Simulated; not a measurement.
# Mo2Zn2O8, a composed functional: a self-consistent calculation at fixed positions

Program: an electronic-structure code (development build), plane waves with its own PAW datasets. The cell is strained, with displaced atoms. It was generated, and needn't be a real material.

## Input

Lengths are in Å, energies in eV and positions fractional. Keys for the starting density, mixing and convergence are left out.

```yaml
crystal:
  lattice:
    - [4.704803, -0.001657, -0.007178]
    - [-0.002024, 5.658222, -0.038412]
    - [-0.034099, -0.032766, 4.880675]
  atoms:
    - { symbol: Mo, position: [0.005031, 0.825597, 0.242748] }
    - { symbol: Mo, position: [0.999824, 0.188721, 0.739822] }
    - { symbol: Zn, position: [0.500563, 0.68998, 0.738635] }
    - { symbol: Zn, position: [0.46919, 0.311016, 0.240913] }
    - { symbol: O, position: [0.242272, 0.625383, 0.418306] }
    - { symbol: O, position: [0.745006, 0.622652, 0.112709] }
    - { symbol: O, position: [0.764937, 0.378914, 0.57247] }
    - { symbol: O, position: [0.268366, 0.36518, 0.895277] }
    - { symbol: O, position: [0.801408, 0.912169, 0.572766] }
    - { symbol: O, position: [0.218167, 0.869952, 0.932051] }
    - { symbol: O, position: [0.209611, 0.101492, 0.441259] }
    - { symbol: O, position: [0.808534, 0.108813, 0.058951] }
kpoints:
  mp_grid: { grid: [4, 3, 4], shift: [0.5, 0.5, 0.0] }
magnetization:
  spin_polarized: false
scf:
  occupations: { method: fermi_dirac }
  lower_state_search: "off"
hamiltonian:
  pseudopotentials: { kind: paw }
  xc: { exchange: { pbe: 0.88, slater: 0.12 }, correlation: pbe }
basis:
  ecutwfc: 420
```

## Result

- Free energy: -21007.4449 eV per cell, -1750.6204 eV per atom (its zero depends on the PAW datasets)
- Energy extrapolated to zero smearing: -21007.4449 eV per cell
- Valence electrons: 100
- k-points at the start of the run: 24
- Spin: not polarised

Electrons near each atom are the smooth valence density's integral over a sphere (radii in Å: Mo 1.40, Zn 1.40, O 0.95). The spheres may overlap, only waves up to 11 Å⁻¹ are summed, and the values aren't ionic charges.

| Atom | Electrons |
|---|---|
| Mo 1 | 14.03 |
| Mo 2 | 14.39 |
| Zn 3 | 11.55 |
| Zn 4 | 11.51 |
| O 5 | 5.74 |
| O 6 | 5.72 |
| O 7 | 5.75 |
| O 8 | 5.78 |
| O 9 | 5.79 |
| O 10 | 5.78 |
| O 11 | 5.85 |
| O 12 | 5.78 |

Long-wave Fourier components of the smooth valence density, as the integral over the cell of the density times exp(-iG·r), in electrons:

| h k l | d, Å | Re | Im |
|---|---|---|---|
| 0 1 0 | 5.658 | 3.33 | -0.40 |
| 0 0 1 | 4.880 | -1.46 | 0.22 |
| 1 0 0 | 4.705 | 6.98 | -2.55 |
| 0 1 -1 | 3.720 | -1.97 | 0.05 |
| 0 1 1 | 3.671 | 2.16 | 0.51 |
| 1 -1 0 | 3.619 | 18.8 | 1.26 |
| 1 1 0 | 3.616 | 17.8 | -0.08 |
| 1 0 -1 | 3.402 | -0.63 | 0.09 |
| 1 0 1 | 3.373 | -1.75 | -0.54 |
| 1 1 -1 | 2.927 | -26.6 | 1.18 |
| 1 -1 1 | 2.910 | -26.6 | -3.14 |
| 1 -1 -1 | 2.904 | 29.0 | 0.53 |
| 1 1 1 | 2.885 | 25.6 | 2.85 |
| 0 2 0 | 2.829 | -17.5 | 0.66 |

This state isn't known to be the ground state.
